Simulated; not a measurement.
# Te4Cd2I2, PBE: a self-consistent calculation at fixed positions

Program: an electronic-structure code (development build), plane waves with its own PAW datasets. The cell is a known structure type with other elements put in, then strained and with its atoms displaced. It was generated, and needn't be a real material.

## Input

Lengths are in Å, energies in eV and positions fractional. Keys for the starting density, mixing and convergence are left out.

```yaml
crystal:
  lattice:
    - [4.041599, 0.093967, -0.01157]
    - [0.291421, 12.781804, 0.20772]
    - [-0.013524, 0.078289, 4.70134]
  atoms:
    - { symbol: Te, position: [0.489489, 0.071852, 0.20837] }
    - { symbol: Te, position: [0.534787, 0.423793, 0.218471] }
    - { symbol: Te, position: [0.507522, 0.927268, 0.802088] }
    - { symbol: Te, position: [0.47087, 0.585738, 0.833079] }
    - { symbol: Cd, position: [0.039225, 0.997823, 0.504333] }
    - { symbol: Cd, position: [0.050818, 0.496151, 0.521361] }
    - { symbol: I, position: [0.012973, 0.2609, 0.734587] }
    - { symbol: I, position: [0.998548, 0.744634, 0.258363] }
kpoints:
  mp_grid: { grid: [5, 2, 4], shift: [0.0, 0.5, 0.5] }
magnetization:
  spin_polarized: false
scf:
  occupations: { method: fermi_dirac, width: 0.0552 }
  lower_state_search: "off"
hamiltonian:
  pseudopotentials: { kind: paw }
  xc: pbe
basis:
  ecutwfc: 420
```

## Result

- Free energy: -59453.1719 eV per cell, -7431.6465 eV per atom (its zero depends on the PAW datasets)
- Energy extrapolated to zero smearing: -59453.1659 eV per cell
- Valence electrons: 138
- k-points at the start of the run: 20
- Spin: not polarised

Electrons near each atom are the smooth valence density's integral over a sphere (radii in Å: Te 1.40, Cd 1.40, I 1.40). The spheres may overlap, only waves up to 11 Å⁻¹ are summed, and the values aren't ionic charges.

| Atom | Electrons |
|---|---|
| Te 1 | 14.21 |
| Te 2 | 14.16 |
| Te 3 | 14.22 |
| Te 4 | 14.13 |
| Cd 5 | 19.10 |
| Cd 6 | 18.96 |
| I 7 | 15.07 |
| I 8 | 15.06 |

Long-wave Fourier components of the smooth valence density, as its integral over the cell times exp(-iG·r), in electrons:

| h k l | d, Å | Re | Im |
|---|---|---|---|
| 0 1 0 | 12.766 | -0.92 | 0.70 |
| 0 2 0 | 6.383 | 37.8 | 1.62 |
| 0 0 1 | 4.699 | -19.2 | 0.98 |
| 0 1 1 | 4.458 | 4.14 | 2.19 |
| 0 1 -1 | 4.364 | -6.09 | 3.96 |
| 0 3 0 | 4.255 | 7.78 | -0.54 |
| 1 0 0 | 4.038 | 9.48 | -9.50 |
| 1 1 0 | 3.902 | -1.46 | -0.22 |
| 0 2 1 | 3.846 | -22.9 | -3.15 |
| 1 -1 0 | 3.800 | -2.28 | 1.29 |
| 0 2 -1 | 3.726 | -18.9 | -4.40 |
| 1 2 0 | 3.486 | -22.3 | -4.63 |
| 1 -2 0 | 3.344 | -13.6 | -9.37 |
| 0 3 1 | 3.208 | -57.1 | 4.70 |

This state isn't known to be the ground state.
